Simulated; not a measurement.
# Re4Si8, r2SCAN: a self-consistent calculation at fixed positions

Program: an electronic-structure code (development build), plane waves with its own PAW datasets. The cell is a known structure type with other elements put in, then strained and with its atoms displaced. It was generated, and needn't be a real material.

## Input

Lengths are in Å, energies in eV and positions fractional. Keys for the starting density, mixing and convergence are left out.

```yaml
crystal:
  lattice:
    - [4.252923, 0.079329, 0.072874]
    - [0.140195, 7.589444, 0.124361]
    - [-2.032901, 0.049725, 5.142552]
  atoms:
    - { symbol: Re, position: [0.345795, 0.341229, 0.191738] }
    - { symbol: Re, position: [0.659709, 0.830743, 0.316795] }
    - { symbol: Re, position: [0.649957, 0.651413, 0.82418] }
    - { symbol: Re, position: [0.371855, 0.146523, 0.691175] }
    - { symbol: Si, position: [0.223431, 0.028546, 0.027952] }
    - { symbol: Si, position: [0.762967, 0.564574, 0.442743] }
    - { symbol: Si, position: [0.789573, 0.956508, 0.946777] }
    - { symbol: Si, position: [0.184467, 0.459193, 0.524049] }
    - { symbol: Si, position: [0.246099, 0.643291, 0.045438] }
    - { symbol: Si, position: [0.736184, 0.130837, 0.468654] }
    - { symbol: Si, position: [0.745685, 0.33517, 0.965974] }
    - { symbol: Si, position: [0.237651, 0.861021, 0.517999] }
kpoints:
  mp_grid: { grid: [5, 3, 4], shift: [0.5, 0.0, 0.5] }
magnetization:
  spin_polarized: false
scf:
  occupations: { method: fermi_dirac }
  lower_state_search: "off"
hamiltonian:
  pseudopotentials: { kind: paw }
  xc: r2scan
basis:
  ecutwfc: 500
```

## Result

- Free energy: -48626.6700 eV per cell, -4052.2225 eV per atom (its zero depends on the PAW datasets)
- Energy extrapolated to zero smearing: -48626.5673 eV per cell
- Valence electrons: 92
- k-points at the start of the run: 30
- Spin: not polarised

Electrons near each atom are the smooth valence density's integral over a sphere (radii in Å: Re 1.40, Si 1.40). The spheres may overlap, only waves up to 11 Å⁻¹ are summed, and the values aren't ionic charges.

| Atom | Electrons |
|---|---|
| Re 1 | 14.22 |
| Re 2 | 14.55 |
| Re 3 | 14.13 |
| Re 4 | 14.45 |
| Si 5 | 4.39 |
| Si 6 | 4.79 |
| Si 7 | 4.50 |
| Si 8 | 4.21 |
| Si 9 | 3.98 |
| Si 10 | 3.97 |
| Si 11 | 3.88 |
| Si 12 | 3.96 |

Long-wave Fourier components of the smooth valence density, as the integral over the cell of the density times exp(-iG·r), in electrons:

| h k l | d, Å | Re | Im |
|---|---|---|---|
| 0 1 0 | 7.582 | 0.42 | 1.34 |
| 0 0 1 | 5.175 | 0.36 | -0.78 |
| 0 1 1 | 4.341 | -5.77 | 1.55 |
| 0 1 -1 | 4.210 | -7.40 | -2.35 |
| 1 0 0 | 3.979 | -23.5 | 1.32 |
| 1 0 -1 | 3.884 | 0.76 | 1.12 |
| 0 2 0 | 3.791 | -11.3 | -1.86 |
| 1 1 0 | 3.592 | -23.3 | 0.66 |
| 1 1 -1 | 3.486 | -7.58 | -1.66 |
| 1 -1 0 | 3.458 | 21.8 | -1.34 |
| 1 -1 -1 | 3.428 | -9.18 | 2.99 |
| 0 2 1 | 3.107 | 27.6 | 2.34 |
| 0 2 -1 | 3.012 | -26.9 | -3.24 |
| 1 2 0 | 2.811 | 9.02 | 0.56 |

This state isn't known to be the ground state.
